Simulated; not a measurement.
# O3VCa, r2SCAN: a self-consistent calculation at fixed positions

Program: an electronic-structure code (development build), plane waves with its own PAW datasets. The cell is a known structure type with other elements put in, at an estimated volume. It was generated, and needn't be a real material.

## Input

Lengths are in Å, energies in eV and positions fractional. Keys for the starting density, mixing and convergence are left out.

```yaml
crystal:
  lattice:
    - [4.0028872, 0.0, 0.0]
    - [0.0, 4.0028872, 0.0]
    - [0.0, 0.0, 4.0028872]
  atoms:
    - { symbol: O, position: [0.5, 0.5, 0.0] }
    - { symbol: O, position: [0.0, 0.5, 0.5] }
    - { symbol: O, position: [0.5, 0.0, 0.5] }
    - { symbol: V, position: [0.5, 0.5, 0.5] }
    - { symbol: Ca, position: [0.0, 0.0, 0.0] }
kpoints:
  mp_grid: { grid: [5, 5, 5], shift: [0.0, 0.0, 0.0] }
magnetization:
  spin_polarized: false
scf:
  occupations: { method: fermi_dirac }
  lower_state_search: "off"
hamiltonian:
  pseudopotentials: { kind: paw }
  xc: r2scan
basis:
  ecutwfc: 500
```

## Result

- Free energy: -6450.5964 eV per cell, -1290.1193 eV per atom (its zero depends on the PAW datasets)
- Energy extrapolated to zero smearing: -6450.5478 eV per cell
- Valence electrons: 41
- k-points at the start of the run: 10
- Spin: not polarised

Electrons near each atom are the smooth valence density's integral over a sphere (radii in Å: O 0.95, V 1.40, Ca 1.40). The spheres may overlap, only waves up to 11 Å⁻¹ are summed, and the values aren't ionic charges.

| Atom | Electrons |
|---|---|
| O 1 | 5.67 |
| O 2 | 5.67 |
| O 3 | 5.67 |
| V 4 | 12.71 |
| Ca 5 | 8.23 |

Long-wave Fourier components of the smooth valence density, as its integral over the cell times exp(-iG·r), in electrons:

| h k l | d, Å | Re | Im |
|---|---|---|---|
| 0 0 1 | 4.003 | -8.05 | 0.00 |
| 0 1 0 | 4.003 | -8.05 | 0.00 |
| 1 0 0 | 4.003 | -8.05 | 0.00 |
| 0 1 1 | 2.830 | 8.72 | 0.00 |
| 0 1 -1 | 2.830 | 8.72 | 0.00 |
| 1 0 1 | 2.830 | 8.72 | 0.00 |
| 1 0 -1 | 2.830 | 8.72 | 0.00 |
| 1 1 0 | 2.830 | 8.72 | 0.00 |
| 1 -1 0 | 2.830 | 8.72 | 0.00 |
| 1 1 1 | 2.311 | 8.61 | 0.00 |
| 1 1 -1 | 2.311 | 8.61 | 0.00 |
| 1 -1 1 | 2.311 | 8.61 | 0.00 |
| 1 -1 -1 | 2.311 | 8.61 | 0.00 |
| 0 0 2 | 2.001 | 18.2 | 0.00 |

This state isn't known to be the ground state.
